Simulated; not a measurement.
# IYbO4Bi2, PBE +U: a self-consistent calculation at fixed positions

Program: an electronic-structure code (development build), plane waves with its own PAW datasets. The cell is a known structure type with other elements put in, at an estimated volume. It was generated, and needn't be a real material.

## Input

Lengths are in Å, energies in eV and positions fractional. Keys for the starting density, mixing and convergence are left out.

```yaml
crystal:
  lattice:
    - [3.89642316, 0.0, 0.0]
    - [0.0, 3.89642316, 0.0]
    - [0.0, 0.0, 9.58653383]
  atoms:
    - { symbol: I, position: [0.0, 0.0, 0.5] }
    - { symbol: Yb, position: [0.0, 0.0, 0.0] }
    - { symbol: O, position: [0.5, 0.0, 0.862] }
    - { symbol: O, position: [0.0, 0.5, 0.862] }
    - { symbol: O, position: [0.5, 0.0, 0.138] }
    - { symbol: O, position: [0.0, 0.5, 0.138] }
    - { symbol: Bi, position: [0.5, 0.5, 0.7423] }
    - { symbol: Bi, position: [0.5, 0.5, 0.2577] }
kpoints:
  mp_grid: { grid: [5, 5, 2], shift: [0.0, 0.0, 0.5] }
magnetization:
  spin_polarized: true
scf:
  occupations: { method: cold, width: 0.0271 }
hamiltonian:
  pseudopotentials: { kind: paw }
  xc: pbe
  hubbard:
    projectors: all-electron-ortho-atomic
    sites:
      - { species: Yb, l: f, u_eff: 4.53 }
      - { species: O, l: p, u_eff: 0.0 }
    v: [{ species: [Yb, O], l: [f, p], v: 0.59, r_cut: 2.826 }]
basis:
  ecutwfc: 420
```

## Result

- Free energy: -48374.1804 eV per cell, -6046.7725 eV per atom (its zero depends on the PAW datasets)
- Energy extrapolated to zero smearing: -48374.1804 eV per cell
- Valence electrons: 95
- k-points at the start of the run: 6
- Spin: collinear
- Total spin moment of the cell: about -1.0 μB

Electrons near each atom are the smooth valence density's integral over a sphere (radii in Å: I 1.40, Yb 1.40, O 0.95, Bi 1.40). The spheres may overlap, only waves up to 11 Å⁻¹ are summed, and the values aren't ionic charges. The spin moments are the program's own, from other spheres that don't overlap.

| Atom | Electrons | Spin moment, μB |
|---|---|---|
| I 1 | 15.13 | 0.00 |
| Yb 2 | 21.99 | -0.91 |
| O 3 | 5.68 | -0.02 |
| O 4 | 5.68 | -0.02 |
| O 5 | 5.68 | -0.02 |
| O 6 | 5.68 | -0.02 |
| Bi 7 | 12.70 | 0.00 |
| Bi 8 | 12.70 | 0.00 |

Long-wave Fourier components of the smooth valence density, as its integral over the cell times exp(-iG·r), in electrons:

| h k l | d, Å | Re | Im |
|---|---|---|---|
| 0 0 1 | 9.586 | 20.6 | 0.00 |
| 0 0 2 | 4.793 | 7.93 | 0.00 |
| 0 1 0 | 3.896 | 11.3 | 0.00 |
| 1 0 0 | 3.896 | 11.3 | 0.00 |
| 0 1 1 | 3.610 | 7.31 | 0.00 |
| 0 1 -1 | 3.610 | 7.31 | 0.00 |
| 1 0 1 | 3.610 | 7.31 | 0.00 |
| 1 0 -1 | 3.610 | 7.31 | 0.00 |
| 0 0 3 | 3.196 | -7.44 | 0.00 |
| 0 1 2 | 3.023 | 42.3 | 0.00 |
| 0 1 -2 | 3.023 | 42.3 | 0.00 |
| 1 0 2 | 3.023 | 42.3 | 0.00 |
| 1 0 -2 | 3.023 | 42.3 | 0.00 |
| 1 1 0 | 2.755 | 22.0 | 0.00 |

This state isn't known to be the ground state.
